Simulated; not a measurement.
# In2Te4Li2, r2SCAN: a self-consistent calculation at fixed positions

Program: an electronic-structure code (development build), plane waves with its own PAW datasets. The cell is a known structure type with other elements put in, at an estimated volume, with no exact symmetry. It was generated, and needn't be a real material.

## Input

Lengths are in Å, energies in eV and positions fractional. Keys for the starting density, mixing and convergence are left out.

```yaml
crystal:
  lattice:
    - [-4.0600094, 4.02288209, 3.50128519]
    - [4.05181347, -4.0492156, 3.52219653]
    - [4.08303442, 4.07224062, -3.53164591]
  atoms:
    - { symbol: In, position: [0.764142, 0.274511, 0.498426] }
    - { symbol: In, position: [0.237289, 0.750206, 0.508495] }
    - { symbol: Te, position: [0.673318, 0.175508, 0.826891] }
    - { symbol: Te, position: [0.166549, 0.317034, 0.496149] }
    - { symbol: Te, position: [0.325567, 0.82817, 0.155747] }
    - { symbol: Te, position: [0.83715, 0.686153, 0.526842] }
    - { symbol: Li, position: [0.256959, 0.253292, 0.002304] }
    - { symbol: Li, position: [0.727274, 0.734639, 0.997882] }
kpoints:
  mp_grid: { grid: [4, 4, 3], shift: [0.5, 0.5, 0.0] }
magnetization:
  spin_polarized: false
scf:
  occupations: { method: fermi_dirac }
  lower_state_search: "off"
hamiltonian:
  pseudopotentials: { kind: paw }
  xc: r2scan
basis:
  ecutwfc: 500
```

## Result

- Free energy: -39616.8315 eV per cell, -4952.1039 eV per atom (its zero depends on the PAW datasets)
- Energy extrapolated to zero smearing: -39616.8314 eV per cell
- Valence electrons: 96
- k-points at the start of the run: 24
- Spin: not polarised

Electrons near each atom are the smooth valence density's integral over a sphere (radii in Å: In 1.40, Te 1.40, Li 1.40). The spheres may overlap, only waves up to 11 Å⁻¹ are summed, and the values aren't ionic charges.

| Atom | Electrons |
|---|---|
| In 1 | 11.75 |
| In 2 | 11.67 |
| Te 3 | 14.27 |
| Te 4 | 14.27 |
| Te 5 | 14.21 |
| Te 6 | 14.34 |
| Li 7 | 2.19 |
| Li 8 | 2.19 |

Long-wave Fourier components of the smooth valence density, as the integral over the cell of the density times exp(-iG·r), in electrons:

| h k l | d, Å | Re | Im |
|---|---|---|---|
| 0 0 1 | 5.754 | -30.1 | 3.17 |
| 1 -1 0 | 5.722 | -28.3 | -1.94 |
| 0 1 -1 | 5.325 | 1.00 | 1.61 |
| 1 0 -1 | 5.322 | -0.10 | -1.46 |
| 0 1 0 | 5.310 | -0.23 | 0.07 |
| 1 0 0 | 5.285 | 2.67 | -0.24 |
| 1 -1 -1 | 4.067 | -4.83 | 1.18 |
| 1 -1 1 | 4.047 | -1.10 | 1.02 |
| 1 1 -1 | 3.512 | 22.5 | 0.41 |
| 1 0 -2 | 3.241 | 28.9 | -1.12 |
| 0 1 -2 | 3.236 | -33.6 | 0.97 |
| 0 1 1 | 3.227 | 26.7 | 0.25 |
| 1 -2 0 | 3.224 | -27.9 | -0.26 |
| 1 -2 1 | 3.222 | 28.7 | -0.64 |

This state isn't known to be the ground state.
